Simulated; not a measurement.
# HfC, r2SCAN +U: a self-consistent calculation at fixed positions

Program: an electronic-structure code (development build), plane waves with its own PAW datasets. The cell is a known structure type with other elements put in, at an estimated volume. It was generated, and needn't be a real material.

## Input

Lengths are in Å, energies in eV and positions fractional. Keys for the starting density, mixing and convergence are left out.

```yaml
crystal:
  lattice:
    - [2.944707, 0.0, 0.0]
    - [0.0, 2.944707, 0.0]
    - [0.0, 0.0, 2.944707]
  atoms:
    - { symbol: Hf, position: [0.0, 0.0, 0.0] }
    - { symbol: C, position: [0.5, 0.5, 0.5] }
kpoints:
  mp_grid: { grid: [6, 6, 6], shift: [0.5, 0.5, 0.5] }
magnetization:
  spin_polarized: false
scf:
  occupations: { method: fermi_dirac }
  lower_state_search: "off"
hamiltonian:
  pseudopotentials: { kind: paw }
  xc: r2scan
  hubbard:
    projectors: all-electron-ortho-atomic
    sites: [{ species: Hf, l: d, u_eff: 5.59 }]
basis:
  ecutwfc: 500
```

## Result

- Free energy: -15978.4426 eV per cell, -7989.2213 eV per atom (its zero depends on the PAW datasets)
- Energy extrapolated to zero smearing: -15978.4213 eV per cell
- Valence electrons: 30
- k-points at the start of the run: 10
- Spin: not polarised

Electrons near each atom are the smooth valence density's integral over a sphere (radii in Å: Hf 1.40, C 1.06). The spheres may overlap, only waves up to 11 Å⁻¹ are summed, and the values aren't ionic charges.

| Atom | Electrons |
|---|---|
| Hf 1 | 23.99 |
| C 2 | 3.77 |

Eigenvalues of the Hubbard occupation matrices (for one spin):

- Hf 1 5d: 0.22 0.22 0.28 0.28 0.28

Long-wave Fourier components of the smooth valence density, as its integral over the cell times exp(-iG·r), in electrons:

| h k l | d, Å | Re | Im |
|---|---|---|---|
| 0 0 1 | 2.945 | 14.7 | 0.00 |
| 0 1 0 | 2.945 | 14.7 | 0.00 |
| 1 0 0 | 2.945 | 14.7 | 0.00 |
| 0 1 1 | 2.082 | 14.0 | 0.00 |
| 0 1 -1 | 2.082 | 14.0 | 0.00 |
| 1 0 1 | 2.082 | 14.0 | 0.00 |
| 1 0 -1 | 2.082 | 14.0 | 0.00 |
| 1 1 0 | 2.082 | 14.0 | 0.00 |
| 1 -1 0 | 2.082 | 14.0 | 0.00 |
| 1 1 1 | 1.700 | 9.18 | 0.00 |
| 1 1 -1 | 1.700 | 9.18 | 0.00 |
| 1 -1 1 | 1.700 | 9.18 | 0.00 |
| 1 -1 -1 | 1.700 | 9.18 | 0.00 |
| 0 0 2 | 1.472 | 7.84 | 0.00 |

This state isn't known to be the ground state.
